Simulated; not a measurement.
# K2Sn2As2, r2SCAN: a self-consistent calculation at fixed positions

Program: an electronic-structure code (development build), plane waves with its own PAW datasets. The cell is strained, with displaced atoms. It was generated, and needn't be a real material.

## Input

Lengths are in Å, energies in eV and positions fractional. Keys for the starting density, mixing and convergence are left out.

```yaml
crystal:
  lattice:
    - [4.117631, -0.004682, 0.003233]
    - [-2.06287, 3.563244, 0.010716]
    - [0.0101, 0.04449, 12.940443]
  atoms:
    - { symbol: K, position: [0.437878, 0.726818, 0.003983] }
    - { symbol: K, position: [0.781285, 0.467824, 0.49696] }
    - { symbol: Sn, position: [0.931943, 0.934615, 0.287405] }
    - { symbol: Sn, position: [0.014715, 0.032575, 0.772598] }
    - { symbol: As, position: [0.323626, 0.678962, 0.655002] }
    - { symbol: As, position: [0.666727, 0.343496, 0.196719] }
kpoints:
  mp_grid: { grid: [5, 5, 2], shift: [0.5, 0.0, 0.5] }
magnetization:
  spin_polarized: false
scf:
  occupations: { method: methfessel_paxton, width: 0.0634 }
  lower_state_search: "off"
hamiltonian:
  pseudopotentials: { kind: paw }
  xc: r2scan
basis:
  ecutwfc: 500
```

## Result

- Free energy: -24893.4072 eV per cell, -4148.9012 eV per atom (its zero depends on the PAW datasets)
- Energy extrapolated to zero smearing: -24893.4072 eV per cell
- Valence electrons: 76
- k-points at the start of the run: 25
- Spin: not polarised

Electrons near each atom are the smooth valence density's integral over a sphere (radii in Å: K 1.40, Sn 1.40, As 1.40). The spheres may overlap, only waves up to 11 Å⁻¹ are summed, and the values aren't ionic charges.

| Atom | Electrons |
|---|---|
| K 1 | 7.83 |
| K 2 | 7.90 |
| Sn 3 | 12.33 |
| Sn 4 | 12.13 |
| As 5 | 14.03 |
| As 6 | 14.20 |

Long-wave Fourier components of the smooth valence density, as the integral over the cell of the density times exp(-iG·r), in electrons:

| h k l | d, Å | Re | Im |
|---|---|---|---|
| 0 0 1 | 12.940 | -4.70 | -1.85 |
| 0 0 2 | 6.470 | -23.1 | -12.3 |
| 0 0 3 | 4.313 | 3.99 | 6.70 |
| 1 -1 0 | 3.568 | 3.14 | 0.25 |
| 1 0 0 | 3.561 | 3.00 | 6.19 |
| 0 1 0 | 3.561 | 0.18 | 7.10 |
| 1 -1 -1 | 3.442 | 19.5 | 3.43 |
| 0 1 1 | 3.439 | -6.82 | -0.37 |
| 1 -1 1 | 3.438 | -15.2 | 1.81 |
| 1 0 1 | 3.438 | 15.7 | 2.12 |
| 1 0 -1 | 3.429 | -27.7 | -2.16 |
| 0 1 -1 | 3.427 | 16.1 | -5.69 |
| 0 0 4 | 3.235 | 17.4 | 5.66 |
| 0 1 2 | 3.129 | -11.9 | 19.7 |

This state isn't known to be the ground state.
